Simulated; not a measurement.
# C3N3S3Sn, a composed functional: a self-consistent calculation at fixed positions

Program: an electronic-structure code (development build), plane waves with its own PAW datasets. The system is an isolated atom, molecule or cluster in a periodic box.

## Input

Lengths are in Å, energies in eV and positions fractional. Keys for the starting density, mixing and convergence are left out.

```yaml
crystal:
  lattice:
    - [15.28996, 0.0, 0.0]
    - [0.0, 15.28996, 0.0]
    - [0.0, 0.0, 15.28996]
  atoms:
    - { symbol: C, position: [0.5, 0.5, 0.5] }
    - { symbol: "N", position: [0.455303048, 0.498373648, 0.557106306] }
    - { symbol: S, position: [0.565502132, 0.503049935, 0.422093425] }
    - { symbol: Sn, position: [0.362807216, 0.493113498, 0.658358226] }
    - { symbol: "N", position: [0.455926636, 0.401912906, 0.71607758] }
    - { symbol: C, position: [0.472093202, 0.332607517, 0.729725627] }
    - { symbol: S, position: [0.498677924, 0.235645576, 0.749832348] }
    - { symbol: S, position: [0.478767708, 0.589004151, 0.749832348] }
    - { symbol: C, position: [0.452182986, 0.685966092, 0.729725627] }
    - { symbol: "N", position: [0.43601642, 0.755271481, 0.71607758] }
kpoints:
  mp_grid: { grid: [1, 1, 1], shift: [0.0, 0.0, 0.0] }
magnetization:
  spin_polarized: false
scf:
  occupations: { method: fermi_dirac }
  lower_state_search: "off"
hamiltonian:
  pseudopotentials: { kind: paw }
  xc: { exchange: { rpw86: 0.24, pbe: 0.76 }, correlation: pbe }
basis:
  ecutwfc: 420
```

## Result

- Free energy: -10657.9567 eV per cell, -1065.7957 eV per atom (its zero depends on the PAW datasets)
- Energy extrapolated to zero smearing: -10657.8158 eV per cell
- Valence electrons: 59
- k-points at the start of the run: 1
- Spin: not polarised

Electrons near each atom are the smooth valence density's integral over a sphere (radii in Å: C 1.06, N 1.02, S 1.32, Sn 1.40). The spheres may overlap, only waves up to 11 Å⁻¹ are summed, and the values aren't ionic charges.

| Atom | Electrons |
|---|---|
| C 1 | 5.22 |
| N 2 | 5.56 |
| S 3 | 5.70 |
| Sn 4 | 12.18 |
| N 5 | 5.54 |
| C 6 | 5.22 |
| S 7 | 5.67 |
| S 8 | 5.74 |
| C 9 | 5.25 |
| N 10 | 5.38 |

Long-wave Fourier components of the smooth valence density, as its integral over the cell times exp(-iG·r), in electrons:

| h k l | d, Å | Re | Im |
|---|---|---|---|
| 0 0 1 | 15.290 | -24.1 | 39.4 |
| 0 1 0 | 15.290 | -39.7 | -0.84 |
| 1 0 0 | 15.290 | -51.3 | -15.1 |
| 0 1 1 | 10.812 | 22.5 | -21.5 |
| 0 1 -1 | 10.812 | 20.8 | 21.0 |
| 1 0 1 | 10.812 | 35.9 | -28.4 |
| 1 0 -1 | 10.812 | 4.69 | 39.4 |
| 1 1 0 | 10.812 | 34.8 | 12.3 |
| 1 -1 0 | 10.812 | 31.7 | 10.3 |
| 1 1 1 | 8.828 | -31.0 | 14.0 |
| 1 1 -1 | 8.828 | -5.22 | -23.1 |
| 1 -1 1 | 8.828 | -28.9 | 10.2 |
| 1 -1 -1 | 8.828 | -7.25 | -20.4 |
| 0 0 2 | 7.645 | -21.2 | -15.9 |

This state isn't known to be the ground state.
